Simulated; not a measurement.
# SrV3O6, r2SCAN +U: a self-consistent calculation at fixed positions

Program: an electronic-structure code (development build), plane waves with its own PAW datasets. The cell is a known structure type with other elements put in, at an estimated volume. It was generated, and needn't be a real material.

## Input

Lengths are in Å, energies in eV and positions fractional. Keys for the starting density, mixing and convergence are left out.

```yaml
crystal:
  lattice:
    - [5.536942, 3.196756, 1.128348]
    - [-5.536942, 3.196756, 1.128348]
    - [0.0, 0.0, 3.385045]
  atoms:
    - { symbol: Sr, position: [0.0, 0.0, 0.7871] }
    - { symbol: V, position: [0.4897, 0.4898, 0.7965], spin: 2.0 }
    - { symbol: V, position: [0.5102, 0.9999, 0.2863], spin: 2.0 }
    - { symbol: V, position: [0.0001, 0.5103, 0.2862], spin: 2.0 }
    - { symbol: O, position: [0.4849, 0.224, 0.5386] }
    - { symbol: O, position: [0.776, 0.2609, 0.7626] }
    - { symbol: O, position: [0.7391, 0.5151, 0.0235] }
    - { symbol: O, position: [0.5151, 0.7391, 0.0235] }
    - { symbol: O, position: [0.224, 0.4849, 0.5386] }
    - { symbol: O, position: [0.2609, 0.776, 0.7626] }
kpoints:
  mp_grid: { grid: [3, 3, 6], shift: [0.0, 0.0, 0.5] }
magnetization:
  spin_polarized: true
scf:
  occupations: { method: gaussian, width: 0.1138 }
hamiltonian:
  pseudopotentials: { kind: paw }
  xc: r2scan
  hubbard:
    projectors: all-electron-ortho-atomic
    sites: [{ species: V, l: d, u_eff: 6.21 }]
basis:
  ecutwfc: 500
```

## Result

- Free energy: -15704.9571 eV per cell, -1570.4957 eV per atom (its zero depends on the PAW datasets)
- Energy extrapolated to zero smearing: -15704.9480 eV per cell
- Valence electrons: 85
- k-points at the start of the run: 27
- Spin: collinear
- Total spin moment of the cell: about 4.9 μB

Electrons near each atom are the smooth valence density's integral over a sphere (radii in Å: Sr 1.40, V 1.40, O 0.95). The spheres may overlap, only waves up to 11 Å⁻¹ are summed, and the values aren't ionic charges. The spin moments are the program's own, from other spheres that don't overlap.

| Atom | Electrons | Spin moment, μB |
|---|---|---|
| Sr 1 | 8.07 | 0.03 |
| V 2 | 12.75 | 1.85 |
| V 3 | 12.75 | 1.85 |
| V 4 | 12.75 | 1.85 |
| O 5 | 5.68 | -0.51 |
| O 6 | 5.69 | -0.51 |
| O 7 | 5.69 | -0.51 |
| O 8 | 5.69 | -0.51 |
| O 9 | 5.69 | -0.51 |
| O 10 | 5.69 | -0.50 |

Long-wave Fourier components of the smooth valence density, as its integral over the cell times exp(-iG·r), in electrons:

| h k l | d, Å | Re | Im |
|---|---|---|---|
| 0 1 0 | 5.537 | -13.6 | 0.01 |
| 1 0 0 | 5.537 | -13.6 | -0.01 |
| 1 -1 0 | 5.537 | -13.6 | 0.01 |
| 1 1 0 | 3.197 | 2.55 | -0.26 |
| 1 -2 0 | 3.197 | 2.55 | -0.26 |
| 2 -1 0 | 3.197 | 2.55 | 0.26 |
| 0 0 1 | 3.192 | 0.68 | 6.67 |
| 0 1 1 | 3.192 | 0.68 | 6.67 |
| 1 0 1 | 3.192 | 0.68 | 6.67 |
| 0 2 0 | 2.768 | 19.2 | 0.00 |
| 2 0 0 | 2.768 | 19.2 | 0.00 |
| 2 -2 0 | 2.768 | 19.2 | 0.00 |
| 1 1 1 | 2.765 | 8.12 | 18.4 |
| 1 -1 1 | 2.765 | 8.12 | 18.4 |

This state isn't known to be the ground state.
